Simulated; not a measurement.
# Sr4Cd2O4, r2SCAN: a self-consistent calculation at fixed positions

Program: an electronic-structure code (development build), plane waves with its own PAW datasets. The cell is a known structure type with other elements put in, at an estimated volume. It was generated, and needn't be a real material.

## Input

Lengths are in Å, energies in eV and positions fractional. Keys for the starting density, mixing and convergence are left out.

```yaml
crystal:
  lattice:
    - [4.096638, 0.0, 0.0]
    - [2.048319, -7.788026, 0.0]
    - [0.0, 0.0, -6.992361]
  atoms:
    - { symbol: Sr, position: [0.29708, 0.40584, 0.39476] }
    - { symbol: Sr, position: [0.70292, 0.59416, 0.89476] }
    - { symbol: Sr, position: [0.46603, 0.06794, 0.73448] }
    - { symbol: Sr, position: [0.53397, 0.93206, 0.23448] }
    - { symbol: Cd, position: [0.09575, 0.8085, 0.57788] }
    - { symbol: Cd, position: [0.90425, 0.1915, 0.07788] }
    - { symbol: O, position: [0.06294, 0.87412, 0.94128] }
    - { symbol: O, position: [0.93706, 0.12588, 0.44128] }
    - { symbol: O, position: [0.32509, 0.34982, 0.98596] }
    - { symbol: O, position: [0.67491, 0.65018, 0.48596] }
kpoints:
  mp_grid: { grid: [5, 3, 3], shift: [0.5, 0.0, 0.5] }
magnetization:
  spin_polarized: false
scf:
  occupations: { method: fermi_dirac }
  lower_state_search: "off"
hamiltonian:
  pseudopotentials: { kind: paw }
  xc: r2scan
basis:
  ecutwfc: 500
```

## Result

- Free energy: -33034.4601 eV per cell, -3303.4460 eV per atom (its zero depends on the PAW datasets)
- Energy extrapolated to zero smearing: -33034.4351 eV per cell
- Valence electrons: 104
- k-points at the start of the run: 16
- Spin: not polarised

Electrons near each atom are the smooth valence density's integral over a sphere (radii in Å: Sr 1.40, Cd 1.40, O 0.95). The spheres may overlap, only waves up to 11 Å⁻¹ are summed, and the values aren't ionic charges.

| Atom | Electrons |
|---|---|
| Sr 1 | 7.94 |
| Sr 2 | 7.94 |
| Sr 3 | 8.02 |
| Sr 4 | 8.02 |
| Cd 5 | 18.82 |
| Cd 6 | 18.82 |
| O 7 | 5.50 |
| O 8 | 5.50 |
| O 9 | 5.51 |
| O 10 | 5.51 |

Long-wave Fourier components of the smooth valence density, as its integral over the cell times exp(-iG·r), in electrons:

| h k l | d, Å | Re | Im |
|---|---|---|---|
| 0 1 0 | 7.788 | 16.3 | 0.00 |
| 0 1 1 | 5.203 | -16.3 | -23.3 |
| 0 1 -1 | 5.203 | 16.3 | -23.3 |
| 1 0 0 | 3.962 | 15.7 | 0.00 |
| 1 1 0 | 3.962 | 15.7 | 0.00 |
| 0 2 0 | 3.894 | -14.1 | 0.00 |
| 0 0 2 | 3.496 | 25.8 | -7.57 |
| 1 0 1 | 3.447 | 5.95 | 10.4 |
| 1 0 -1 | 3.447 | -5.95 | 10.4 |
| 1 1 1 | 3.447 | -5.95 | -10.4 |
| 1 1 -1 | 3.447 | 5.95 | -10.4 |
| 0 2 1 | 3.402 | 0.40 | -5.66 |
| 0 2 -1 | 3.402 | -0.40 | -5.66 |
| 1 2 0 | 3.216 | 6.19 | 0.00 |

This state isn't known to be the ground state.
